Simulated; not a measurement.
# Au6, a composed functional: a self-consistent calculation at fixed positions

Program: an electronic-structure code (development build), plane waves with its own PAW datasets. The cell is a known structure type with other elements put in, at an estimated volume. It was generated, and needn't be a real material.

## Input

Lengths are in Å, energies in eV and positions fractional. Keys for the starting density, mixing and convergence are left out.

```yaml
crystal:
  lattice:
    - [5.672517, 0.0, 0.0]
    - [0.0, 6.165584, 0.0]
    - [-2.544433, 0.0, 5.609173]
  atoms:
    - { symbol: Au, position: [0.0, 0.0, 0.0] }
    - { symbol: Au, position: [0.0, 0.5, 0.5] }
    - { symbol: Au, position: [0.425, 0.36, 0.265] }
    - { symbol: Au, position: [0.575, 0.86, 0.235] }
    - { symbol: Au, position: [0.575, 0.64, 0.735] }
    - { symbol: Au, position: [0.425, 0.14, 0.765] }
kpoints:
  mp_grid: { grid: [4, 3, 3], shift: [0.0, 0.0, 0.5] }
magnetization:
  spin_polarized: false
scf:
  occupations: { method: fermi_dirac, width: 0.0351 }
  lower_state_search: "off"
hamiltonian:
  pseudopotentials: { kind: paw }
  xc: { exchange: { rpbe: 0.87, slater: 0.13 }, correlation: pbe }
basis:
  ecutwfc: 420
```

## Result

- Free energy: -78670.2884 eV per cell, -13111.7147 eV per atom (its zero depends on the PAW datasets)
- Energy extrapolated to zero smearing: -78670.2852 eV per cell
- Valence electrons: 114
- k-points at the start of the run: 14
- Spin: not polarised

Electrons near each atom are the smooth valence density's integral over a sphere (radii in Å: Au 1.40). The spheres may overlap, only waves up to 11 Å⁻¹ are summed, and the values aren't ionic charges.

| Atom | Electrons |
|---|---|
| Au 1 | 17.53 |
| Au 2 | 17.53 |
| Au 3 | 17.50 |
| Au 4 | 17.50 |
| Au 5 | 17.50 |
| Au 6 | 17.50 |

Long-wave Fourier components of the smooth valence density, as its integral over the cell times exp(-iG·r), in electrons:

| h k l | d, Å | Re | Im |
|---|---|---|---|
| 1 0 0 | 5.166 | -24.9 | 0.00 |
| 0 1 1 | 4.149 | 32.7 | 0.00 |
| 0 1 -1 | 4.149 | 32.7 | 0.00 |
| 1 1 0 | 3.960 | -19.8 | 0.00 |
| 1 -1 0 | 3.960 | 19.8 | 0.00 |
| 1 1 -1 | 3.862 | 8.93 | 0.00 |
| 1 -1 -1 | 3.862 | 8.93 | 0.00 |
| 0 2 0 | 3.083 | 15.0 | 0.00 |
| 1 0 -2 | 3.049 | 61.2 | 0.00 |
| 1 1 1 | 2.839 | 32.6 | 0.00 |
| 1 -1 1 | 2.839 | 32.6 | 0.00 |
| 0 0 2 | 2.805 | -21.2 | 0.00 |
| 1 1 -2 | 2.733 | 20.3 | 0.00 |
| 1 -1 -2 | 2.733 | -20.3 | 0.00 |

This state isn't known to be the ground state.
